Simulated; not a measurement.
# Si, r2SCAN: a self-consistent calculation at fixed positions

Program: an electronic-structure code (development build), plane waves with its own PAW datasets. The system is an isolated atom, molecule or cluster in a periodic box.

## Input

Lengths are in Å, energies in eV and positions fractional. Keys for the starting density, mixing and convergence are left out.

```yaml
crystal:
  lattice:
    - [8.276424, 0.0, 0.0]
    - [0.0, 9.922605, 0.0]
    - [0.0, 0.0, 9.144528]
  atoms:
    - { symbol: Si, position: [0.589084, 0.755267, 0.127885] }
kpoints:
  mp_grid: { grid: [1, 1, 1], shift: [0.0, 0.0, 0.0] }
magnetization:
  spin_polarized: false
scf:
  occupations: { method: fermi_dirac }
  lower_state_search: "off"
hamiltonian:
  pseudopotentials: { kind: paw }
  xc: r2scan
basis:
  ecutwfc: 500
```

## Result

- Free energy: -633.4917 eV per cell, -633.4917 eV per atom (its zero depends on the PAW datasets)
- Energy extrapolated to zero smearing: -633.3008 eV per cell
- Valence electrons: 4
- k-points at the start of the run: 1
- Spin: not polarised

Electrons near each atom are the smooth valence density's integral over a sphere (radii in Å: Si 1.40). The spheres may overlap, only waves up to 11 Å⁻¹ are summed, and the values aren't ionic charges.

| Atom | Electrons |
|---|---|
| Si 1 | 2.53 |

Long-wave Fourier components of the smooth valence density, as its integral over the cell times exp(-iG·r), in electrons:

| h k l | d, Å | Re | Im |
|---|---|---|---|
| 0 1 0 | 9.923 | 0.12 | 3.48 |
| 0 0 1 | 9.145 | 2.37 | -2.45 |
| 1 0 0 | 8.276 | -2.79 | 1.75 |
| 0 1 1 | 6.724 | 2.21 | 1.99 |
| 0 1 -1 | 6.724 | -2.07 | 2.14 |
| 1 1 0 | 6.356 | -1.61 | -2.39 |
| 1 -1 0 | 6.356 | 1.45 | 2.49 |
| 1 0 1 | 6.136 | -0.58 | 2.76 |
| 1 0 -1 | 6.136 | -2.73 | -0.68 |
| 1 1 1 | 5.219 | -2.43 | -0.43 |
| 1 1 -1 | 5.219 | 0.52 | -2.41 |
| 1 -1 1 | 5.219 | 2.40 | 0.59 |
| 1 -1 -1 | 5.219 | -0.68 | 2.38 |
| 0 2 0 | 4.961 | -2.33 | 0.15 |

This state isn't known to be the ground state.
